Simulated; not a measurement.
# NZnLi, PBE: a self-consistent calculation at fixed positions

Program: an electronic-structure code (development build), plane waves with its own PAW datasets. The cell matches entry 1528616 of the Crystallography Open Database, at 0.989 times its volume per atom.

## Input

Lengths are in Å, energies in eV and positions fractional. Keys for the starting density, mixing and convergence are left out.

```yaml
crystal:
  lattice:
    - [0.0, 2.429194, 2.429194]
    - [2.429194, 0.0, 2.429194]
    - [2.429194, 2.429194, 0.0]
  atoms:
    - { symbol: "N", position: [0.0, 0.0, 0.0] }
    - { symbol: Zn, position: [0.75, 0.75, 0.75] }
    - { symbol: Li, position: [0.25, 0.25, 0.25] }
kpoints:
  mp_grid: { grid: [6, 6, 6], shift: [0.0, 0.0, 0.0] }
magnetization:
  spin_polarized: false
scf:
  occupations: { method: fermi_dirac }
  lower_state_search: "off"
hamiltonian:
  pseudopotentials: { kind: paw }
  xc: pbe
basis:
  ecutwfc: 420
```

## Result

- Free energy: -3908.4834 eV per cell, -1302.8278 eV per atom (its zero depends on the PAW datasets)
- Energy extrapolated to zero smearing: -3908.4832 eV per cell
- Valence electrons: 20
- k-points at the start of the run: 16
- Spin: not polarised

Electrons near each atom are the smooth valence density's integral over a sphere (radii in Å: N 1.02, Zn 1.40, Li 1.40). The spheres may overlap, only waves up to 11 Å⁻¹ are summed, and the values aren't ionic charges.

| Atom | Electrons |
|---|---|
| N 1 | 4.84 |
| Zn 2 | 11.75 |
| Li 3 | 3.82 |

Long-wave Fourier components of the smooth valence density, as its integral over the cell times exp(-iG·r), in electrons:

| h k l | d, Å | Re | Im |
|---|---|---|---|
| 0 0 1 | 2.805 | 3.29 | 6.29 |
| 0 1 0 | 2.805 | 3.29 | 6.29 |
| 1 0 0 | 2.805 | 3.29 | 6.29 |
| 1 1 1 | 2.805 | 3.29 | -6.29 |
| 0 1 1 | 2.429 | -6.33 | 0.00 |
| 1 0 1 | 2.429 | -6.33 | 0.00 |
| 1 1 0 | 2.429 | -6.33 | 0.00 |
| 1 2 1 | 1.718 | 8.39 | 0.00 |
| 2 1 1 | 1.718 | 8.39 | 0.00 |
| 0 1 -1 | 1.718 | 8.39 | 0.00 |
| 1 0 -1 | 1.718 | 8.39 | 0.00 |
| 1 1 2 | 1.718 | 8.39 | 0.00 |
| 1 -1 0 | 1.718 | 8.39 | 0.00 |
| 1 1 -1 | 1.465 | 0.90 | 3.53 |

This state isn't known to be the ground state.
